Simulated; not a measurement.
# PbTe4Ag2Rb2, r2SCAN: a self-consistent calculation at fixed positions

Program: an electronic-structure code (development build), plane waves with its own PAW datasets. The cell is a known structure type with other elements put in, at an estimated volume, with no exact symmetry. It was generated, and needn't be a real material.

## Input

Lengths are in Å, energies in eV and positions fractional. Keys for the starting density, mixing and convergence are left out.

```yaml
crystal:
  lattice:
    - [6.18908571, 0.08904463, 0.01867182]
    - [2.99080359, -7.82198382, -0.00042148]
    - [-0.01870072, -0.00838882, -6.37211919]
  atoms:
    - { symbol: Pb, position: [0.995915, 0.996273, 0.991437] }
    - { symbol: Te, position: [0.14108, 0.215706, 0.242996] }
    - { symbol: Te, position: [0.861929, 0.77963, 0.242741] }
    - { symbol: Te, position: [0.34577, 0.782805, 0.756623] }
    - { symbol: Te, position: [0.649837, 0.220317, 0.758627] }
    - { symbol: Ag, position: [0.001417, 0.002744, 0.498826] }
    - { symbol: Ag, position: [0.48612, 0.006356, 0.007712] }
    - { symbol: Rb, position: [0.499419, 0.50262, 0.262344] }
    - { symbol: Rb, position: [0.98916, 0.499307, 0.754148] }
kpoints:
  mp_grid: { grid: [3, 3, 3], shift: [0.5, 0.5, 0.5] }
magnetization:
  spin_polarized: false
scf:
  occupations: { method: fermi_dirac }
  lower_state_search: "off"
hamiltonian:
  pseudopotentials: { kind: paw }
  xc: r2scan
basis:
  ecutwfc: 500
```

## Result

- Free energy: -61667.8791 eV per cell, -6851.9866 eV per atom (its zero depends on the PAW datasets)
- Energy extrapolated to zero smearing: -61667.8443 eV per cell
- Valence electrons: 134
- k-points at the start of the run: 14
- Spin: not polarised

Electrons near each atom are the smooth valence density's integral over a sphere (radii in Å: Pb 1.40, Te 1.40, Ag 1.40, Rb 1.40). The spheres may overlap, only waves up to 11 Å⁻¹ are summed, and the values aren't ionic charges.

| Atom | Electrons |
|---|---|
| Pb 1 | 12.15 |
| Te 2 | 14.19 |
| Te 3 | 14.18 |
| Te 4 | 14.19 |
| Te 5 | 14.18 |
| Ag 6 | 18.09 |
| Ag 7 | 18.11 |
| Rb 8 | 7.45 |
| Rb 9 | 7.45 |

Long-wave Fourier components of the smooth valence density, as its integral over the cell times exp(-iG·r), in electrons:

| h k l | d, Å | Re | Im |
|---|---|---|---|
| 0 1 0 | 7.864 | 44.2 | -0.60 |
| 0 0 1 | 6.372 | 14.0 | -0.32 |
| 1 0 0 | 5.813 | 13.1 | -1.27 |
| 1 1 0 | 5.705 | 13.0 | -1.28 |
| 0 1 1 | 4.957 | 11.4 | -0.72 |
| 0 1 -1 | 4.945 | 11.0 | 0.20 |
| 1 0 -1 | 4.308 | -19.7 | 15.8 |
| 1 0 1 | 4.281 | -20.5 | -17.4 |
| 1 1 -1 | 4.260 | -21.4 | -20.9 |
| 1 1 1 | 4.241 | -21.1 | 21.4 |
| 1 -1 0 | 4.055 | 8.64 | -3.00 |
| 1 2 0 | 3.947 | 8.08 | -0.02 |
| 0 2 0 | 3.932 | 7.35 | -1.60 |
| 1 -1 -1 | 3.430 | -19.9 | 44.2 |

This state isn't known to be the ground state.
